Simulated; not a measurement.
# Cu2Rh4S8, PBEsol: a self-consistent calculation at fixed positions

Program: an electronic-structure code (development build), plane waves with its own PAW datasets. The cell matches entry 9012150 of the Crystallography Open Database, at 1.062 times its volume per atom.

## Input

Lengths are in Å, energies in eV and positions fractional. Keys for the starting density, mixing and convergence are left out.

```yaml
crystal:
  lattice:
    - [0.0, 4.994098, 4.994098]
    - [4.994098, 0.0, 4.994098]
    - [4.994098, 4.994098, 0.0]
  atoms:
    - { symbol: Cu, position: [0.0, 0.0, 0.0] }
    - { symbol: Cu, position: [0.25, 0.25, 0.25] }
    - { symbol: Rh, position: [0.625, 0.625, 0.625] }
    - { symbol: Rh, position: [0.125, 0.625, 0.625] }
    - { symbol: Rh, position: [0.625, 0.625, 0.125] }
    - { symbol: Rh, position: [0.625, 0.125, 0.625] }
    - { symbol: S, position: [0.384, 0.384, 0.384] }
    - { symbol: S, position: [0.402, 0.866, 0.866] }
    - { symbol: S, position: [0.384, 0.384, 0.848] }
    - { symbol: S, position: [0.866, 0.402, 0.866] }
    - { symbol: S, position: [0.848, 0.384, 0.384] }
    - { symbol: S, position: [0.866, 0.866, 0.866] }
    - { symbol: S, position: [0.384, 0.848, 0.384] }
    - { symbol: S, position: [0.866, 0.866, 0.402] }
kpoints:
  mp_grid: { grid: [3, 3, 3], shift: [0.0, 0.0, 0.0] }
magnetization:
  spin_polarized: false
scf:
  occupations: { method: fermi_dirac }
  lower_state_search: "off"
hamiltonian:
  pseudopotentials: { kind: paw }
  xc: pbesol
basis:
  ecutwfc: 420
```

## Result

- Free energy: -45618.4842 eV per cell, -3258.4632 eV per atom (its zero depends on the PAW datasets)
- Energy extrapolated to zero smearing: -45618.3565 eV per cell
- Valence electrons: 154
- k-points at the start of the run: 4
- Spin: not polarised

Electrons near each atom are the smooth valence density's integral over a sphere (radii in Å: Cu 1.40, Rh 1.40, S 1.32). The spheres may overlap, only waves up to 11 Å⁻¹ are summed, and the values aren't ionic charges.

| Atom | Electrons |
|---|---|
| Cu 1 | 18.67 |
| Cu 2 | 18.67 |
| Rh 3 | 16.42 |
| Rh 4 | 16.42 |
| Rh 5 | 16.42 |
| Rh 6 | 16.42 |
| S 7 | 5.38 |
| S 8 | 5.38 |
| S 9 | 5.38 |
| S 10 | 5.38 |
| S 11 | 5.38 |
| S 12 | 5.38 |
| S 13 | 5.38 |
| S 14 | 5.38 |

Long-wave Fourier components of the smooth valence density, as its integral over the cell times exp(-iG·r), in electrons:

| h k l | d, Å | Re | Im |
|---|---|---|---|
| 0 0 1 | 5.767 | -5.72 | 5.72 |
| 0 1 0 | 5.767 | -5.72 | 5.72 |
| 1 0 0 | 5.767 | -5.72 | 5.72 |
| 1 1 1 | 5.767 | -5.72 | -5.72 |
| 0 1 -1 | 3.531 | 31.3 | 0.00 |
| 1 0 -1 | 3.531 | 31.3 | 0.00 |
| 1 1 2 | 3.531 | 31.3 | 0.00 |
| 1 2 1 | 3.531 | 31.3 | 0.00 |
| 1 -1 0 | 3.531 | 31.3 | 0.00 |
| 2 1 1 | 3.531 | 31.3 | 0.00 |
| 0 1 2 | 3.012 | 29.2 | 29.2 |
| 0 2 1 | 3.012 | 29.2 | 29.2 |
| 1 0 2 | 3.012 | 29.2 | 29.2 |
| 1 1 -1 | 3.012 | 29.2 | -29.2 |

This state isn't known to be the ground state.
